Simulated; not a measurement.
# Si4Ta4Rh4, LDA: a self-consistent calculation at fixed positions

Program: an electronic-structure code (development build), plane waves with its own PAW datasets. The cell is a slab in vacuum. It was generated, and needn't be a real material.

## Input

Lengths are in Å, energies in eV and positions fractional. Keys for the starting density, mixing and convergence are left out.

```yaml
crystal:
  lattice:
    - [3.79734, 0.0, 0.0]
    - [-0.227839, -7.284849, 0.0]
    - [0.0, 0.0, 18.316556]
  atoms:
    - { symbol: Si, position: [0.243932, 0.412191, 0.011673] }
    - { symbol: Si, position: [0.740247, 0.883364, 0.006558] }
    - { symbol: Si, position: [0.2317, 0.095863, 0.18024] }
    - { symbol: Si, position: [0.720562, 0.630556, 0.177549] }
    - { symbol: Ta, position: [0.34729, 0.855479, 0.100197] }
    - { symbol: Ta, position: [0.703986, 0.334389, 0.242858] }
    - { symbol: Ta, position: [0.347013, 0.636701, 0.270499] }
    - { symbol: Ta, position: [0.790664, 0.161276, 0.08918] }
    - { symbol: Rh, position: [0.31631, 0.455523, 0.134902] }
    - { symbol: Rh, position: [0.814027, 0.959381, 0.216651] }
    - { symbol: Rh, position: [0.278954, 0.03204, 0.303682] }
    - { symbol: Rh, position: [0.739528, 0.580875, 0.036148] }
kpoints:
  mp_grid: { grid: [5, 3, 1], shift: [0.5, 0.0, 0.0] }
magnetization:
  spin_polarized: true
scf:
  occupations: { method: fermi_dirac, width: 0.0106 }
hamiltonian:
  pseudopotentials: { kind: paw }
  xc: lda
basis:
  ecutwfc: 420
```

## Result

- Free energy: -66272.0913 eV per cell, -5522.6743 eV per atom (its zero depends on the PAW datasets)
- Energy extrapolated to zero smearing: -66272.0882 eV per cell
- Valence electrons: 136
- k-points at the start of the run: 8
- Spin: collinear
- Total spin moment of the cell: about -0.4 μB

Electrons near each atom are the smooth valence density's integral over a sphere (radii in Å: Si 1.40, Ta 1.40, Rh 1.40). The spheres may overlap, only waves up to 11 Å⁻¹ are summed, and the values aren't ionic charges. The spin moments are the program's own, from other spheres that don't overlap.

| Atom | Electrons | Spin moment, μB |
|---|---|---|
| Si 1 | 3.64 | 0.00 |
| Si 2 | 3.71 | 0.00 |
| Si 3 | 5.10 | 0.00 |
| Si 4 | 4.56 | 0.00 |
| Ta 5 | 11.54 | 0.00 |
| Ta 6 | 11.23 | -0.03 |
| Ta 7 | 11.23 | -0.03 |
| Ta 8 | 11.30 | -0.02 |
| Rh 9 | 16.84 | -0.02 |
| Rh 10 | 16.93 | -0.02 |
| Rh 11 | 16.27 | -0.06 |
| Rh 12 | 16.65 | -0.01 |

Long-wave Fourier components of the smooth valence density, as its integral over the cell times exp(-iG·r), in electrons:

| h k l | d, Å | Re | Im |
|---|---|---|---|
| 0 0 1 | 18.317 | 56.4 | -95.5 |
| 0 0 2 | 9.158 | -26.9 | -46.0 |
| 0 1 0 | 7.285 | 1.74 | 3.21 |
| 0 1 1 | 6.769 | -15.0 | -4.68 |
| 0 1 -1 | 6.769 | -12.4 | 14.1 |
| 0 0 3 | 6.106 | 1.06 | 2.30 |
| 0 1 2 | 5.701 | -18.6 | 16.5 |
| 0 1 -2 | 5.701 | -18.4 | -4.30 |
| 0 1 3 | 4.679 | 1.78 | 18.7 |
| 0 1 -3 | 4.679 | -0.52 | -6.02 |
| 0 0 4 | 4.579 | 14.9 | -22.9 |
| 0 1 4 | 3.877 | 3.17 | 5.13 |
| 0 1 -4 | 3.877 | -3.34 | 8.07 |
| 1 0 0 | 3.796 | -13.3 | 2.79 |

This state isn't known to be the ground state.
